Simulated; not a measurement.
# Pr2Pb3Li3Bi2, PBE: a self-consistent calculation at fixed positions

Program: an electronic-structure code (development build), plane waves with its own PAW datasets. The cell is a stack of two films. It was generated, and needn't be a real material.

## Input

Lengths are in Å, energies in eV and positions fractional. Keys for the starting density, mixing and convergence are left out.

```yaml
crystal:
  lattice:
    - [7.280768, -0.064054, 0.179431]
    - [0.042653, -4.871251, 0.048701]
    - [0.213155, -0.086882, 8.475912]
  atoms:
    - { symbol: Pr, position: [0.195876, 0.965114, 0.101937] }
    - { symbol: Pb, position: [0.983043, 0.43981, 0.297678] }
    - { symbol: Pb, position: [0.693092, 0.932747, 0.110966] }
    - { symbol: Pb, position: [0.483381, 0.431369, 0.278087] }
    - { symbol: Li, position: [0.033483, 0.452806, 0.845391] }
    - { symbol: Li, position: [0.776307, 0.470376, 0.525283] }
    - { symbol: Li, position: [0.912704, 0.993081, 0.689015] }
    - { symbol: Pr, position: [0.390091, 0.951044, 0.683084] }
    - { symbol: Bi, position: [0.64883, 0.489066, 0.857039] }
    - { symbol: Bi, position: [0.15622, 0.493399, 0.537075] }
kpoints:
  mp_grid: { grid: [3, 4, 2], shift: [0.5, 0.5, 0.5] }
magnetization:
  spin_polarized: false
scf:
  occupations: { method: fermi_dirac }
  lower_state_search: "off"
hamiltonian:
  pseudopotentials: { kind: paw }
  xc: pbe
basis:
  ecutwfc: 420
```

## Result

- Free energy: -74993.6385 eV per cell, -7499.3639 eV per atom (its zero depends on the PAW datasets)
- Energy extrapolated to zero smearing: -74993.0405 eV per cell
- Valence electrons: 107
- k-points at the start of the run: 12
- Spin: not polarised

Electrons near each atom are the smooth valence density's integral over a sphere (radii in Å: Pr 1.40, Pb 1.40, Li 1.40, Bi 1.40). The spheres may overlap, only waves up to 11 Å⁻¹ are summed, and the values aren't ionic charges.

| Atom | Electrons |
|---|---|
| Pr 1 | 10.37 |
| Pb 2 | 12.33 |
| Pb 3 | 11.99 |
| Pb 4 | 12.03 |
| Li 5 | 2.63 |
| Li 6 | 2.85 |
| Li 7 | 2.46 |
| Pr 8 | 10.38 |
| Bi 9 | 12.90 |
| Bi 10 | 13.16 |

Long-wave Fourier components of the smooth valence density, as its integral over the cell times exp(-iG·r), in electrons:

| h k l | d, Å | Re | Im |
|---|---|---|---|
| 0 0 1 | 8.467 | 1.34 | -10.3 |
| 1 0 0 | 7.273 | -4.31 | -2.57 |
| 1 0 1 | 5.657 | -9.10 | 9.97 |
| 1 0 -1 | 5.387 | -10.1 | 21.7 |
| 0 1 0 | 4.870 | -17.8 | -1.66 |
| 0 1 1 | 4.258 | 13.3 | 8.76 |
| 0 0 2 | 4.233 | -12.3 | -9.08 |
| 0 1 -1 | 4.186 | 23.2 | 1.90 |
| 1 1 0 | 4.078 | -6.79 | -6.69 |
| 1 -1 0 | 4.016 | -6.31 | -1.40 |
| 1 0 2 | 3.740 | -2.21 | -5.44 |
| 1 1 1 | 3.740 | 18.4 | -5.90 |
| 1 -1 1 | 3.644 | 18.4 | -12.7 |
| 2 0 0 | 3.637 | 1.03 | -15.8 |

This state isn't known to be the ground state.
